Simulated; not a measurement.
# Ge2ThRu2, PBE: a self-consistent calculation at fixed positions

Program: an electronic-structure code (development build), plane waves with its own PAW datasets. The cell is disordered. It was generated, and needn't be a real material.

## Input

Lengths are in Å, energies in eV and positions fractional. Keys for the starting density, mixing and convergence are left out.

```yaml
crystal:
  lattice:
    - [5.498502, 0.377329, -0.156597]
    - [0.489659, 4.408064, -0.544985]
    - [-0.648841, 0.165288, 4.125949]
  atoms:
    - { symbol: Ge, position: [0.511689, 0.698185, 0.787597] }
    - { symbol: Ge, position: [0.83784, 0.959148, 0.959571] }
    - { symbol: Th, position: [0.192381, 0.274708, 0.787948] }
    - { symbol: Ru, position: [0.269216, 0.795081, 0.255022] }
    - { symbol: Ru, position: [0.785336, 0.475748, 0.257202] }
kpoints:
  mp_grid: { grid: [4, 4, 5], shift: [0.0, 0.5, 0.0] }
magnetization:
  spin_polarized: false
scf:
  occupations: { method: fermi_dirac }
  lower_state_search: "off"
hamiltonian:
  pseudopotentials: { kind: paw }
  xc: pbe
basis:
  ecutwfc: 420
```

## Result

- Free energy: -33580.2782 eV per cell, -6716.0556 eV per atom (its zero depends on the PAW datasets)
- Energy extrapolated to zero smearing: -33580.2022 eV per cell
- Valence electrons: 72
- k-points at the start of the run: 40
- Spin: not polarised

Electrons near each atom are the smooth valence density's integral over a sphere (radii in Å: Ge 1.40, Th 1.40, Ru 1.40). The spheres may overlap, only waves up to 11 Å⁻¹ are summed, and the values aren't ionic charges.

| Atom | Electrons |
|---|---|
| Ge 1 | 13.57 |
| Ge 2 | 13.25 |
| Th 3 | 8.69 |
| Ru 4 | 15.32 |
| Ru 5 | 15.12 |

Long-wave Fourier components of the smooth valence density, as the integral over the cell of the density times exp(-iG·r), in electrons:

| h k l | d, Å | Re | Im |
|---|---|---|---|
| 1 0 0 | 5.348 | -1.53 | 3.40 |
| 0 1 0 | 4.385 | -2.46 | 17.2 |
| 0 0 1 | 4.102 | 14.1 | -4.36 |
| 1 1 0 | 3.706 | 10.2 | -17.1 |
| 1 0 -1 | 3.552 | 1.80 | 15.8 |
| 1 -1 0 | 3.145 | 0.95 | 7.05 |
| 0 1 -1 | 3.103 | 6.41 | -2.39 |
| 1 0 1 | 3.022 | 3.54 | -0.60 |
| 1 1 -1 | 3.022 | 8.12 | 15.9 |
| 0 1 1 | 2.899 | 9.86 | 8.85 |
| 2 0 0 | 2.674 | -13.5 | 10.5 |
| 1 -1 -1 | 2.557 | 27.4 | -9.77 |
| 1 1 1 | 2.541 | -2.42 | -0.22 |
| 2 1 0 | 2.473 | -4.93 | 7.68 |

This state isn't known to be the ground state.
